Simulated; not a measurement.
# W4B8, r2SCAN: a self-consistent calculation at fixed positions

Program: an electronic-structure code (development build), plane waves with its own PAW datasets. The cell is strained, with displaced atoms. It was generated, and needn't be a real material.

## Input

Lengths are in Å, energies in eV and positions fractional. Keys for the starting density, mixing and convergence are left out.

```yaml
crystal:
  lattice:
    - [4.468869, 2.600321, -0.008189]
    - [-3.018054, 5.26786, 0.003828]
    - [-0.005101, -0.000713, 3.078427]
  atoms:
    - { symbol: W, position: [0.997529, 0.997197, 0.999851] }
    - { symbol: W, position: [0.993274, 0.504899, 0.013626] }
    - { symbol: W, position: [0.507536, 0.243167, 0.989127] }
    - { symbol: W, position: [0.504665, 0.753461, 0.018059] }
    - { symbol: B, position: [0.177352, 0.250732, 0.486795] }
    - { symbol: B, position: [0.16019, 0.74007, 0.503687] }
    - { symbol: B, position: [0.643971, 0.997588, 0.496327] }
    - { symbol: B, position: [0.672572, 0.506415, 0.495495] }
    - { symbol: B, position: [0.327612, 0.011486, 0.48037] }
    - { symbol: B, position: [0.353979, 0.497542, 0.48176] }
    - { symbol: B, position: [0.828788, 0.256654, 0.506298] }
    - { symbol: B, position: [0.833465, 0.73994, 0.504103] }
kpoints:
  mp_grid: { grid: [4, 3, 6], shift: [0.5, 0.0, 0.0] }
magnetization:
  spin_polarized: false
scf:
  occupations: { method: fermi_dirac }
  lower_state_search: "off"
hamiltonian:
  pseudopotentials: { kind: paw }
  xc: r2scan
basis:
  ecutwfc: 500
```

## Result

- Free energy: -42840.6388 eV per cell, -3570.0532 eV per atom (its zero depends on the PAW datasets)
- Energy extrapolated to zero smearing: -42840.5676 eV per cell
- Valence electrons: 80
- k-points at the start of the run: 36
- Spin: not polarised

Electrons near each atom are the smooth valence density's integral over a sphere (radii in Å: W 1.40, B 1.15). The spheres may overlap, only waves up to 11 Å⁻¹ are summed, and the values aren't ionic charges.

| Atom | Electrons |
|---|---|
| W 1 | 13.07 |
| W 2 | 13.21 |
| W 3 | 13.26 |
| W 4 | 13.20 |
| B 5 | 3.75 |
| B 6 | 3.71 |
| B 7 | 3.80 |
| B 8 | 3.99 |
| B 9 | 3.89 |
| B 10 | 3.76 |
| B 11 | 3.70 |
| B 12 | 3.90 |

Long-wave Fourier components of the smooth valence density, as its integral over the cell times exp(-iG·r), in electrons:

| h k l | d, Å | Re | Im |
|---|---|---|---|
| 0 1 0 | 6.071 | 0.33 | 0.49 |
| 1 0 0 | 5.170 | -0.50 | 1.50 |
| 1 1 0 | 3.949 | -0.99 | 0.05 |
| 1 -1 0 | 3.923 | -0.64 | -1.41 |
| 0 0 1 | 3.078 | 18.6 | -1.46 |
| 0 2 0 | 3.035 | 0.04 | -1.04 |
| 0 1 1 | 2.747 | 1.85 | 0.93 |
| 0 1 -1 | 2.744 | -0.43 | -0.25 |
| 1 0 -1 | 2.649 | 0.62 | 0.91 |
| 1 0 1 | 2.641 | 0.00 | 0.80 |
| 1 2 0 | 2.625 | 20.1 | -0.04 |
| 1 -2 0 | 2.610 | 20.1 | -0.19 |
| 2 0 0 | 2.585 | 20.2 | -0.23 |
| 1 1 -1 | 2.430 | 1.17 | -0.38 |

This state isn't known to be the ground state.
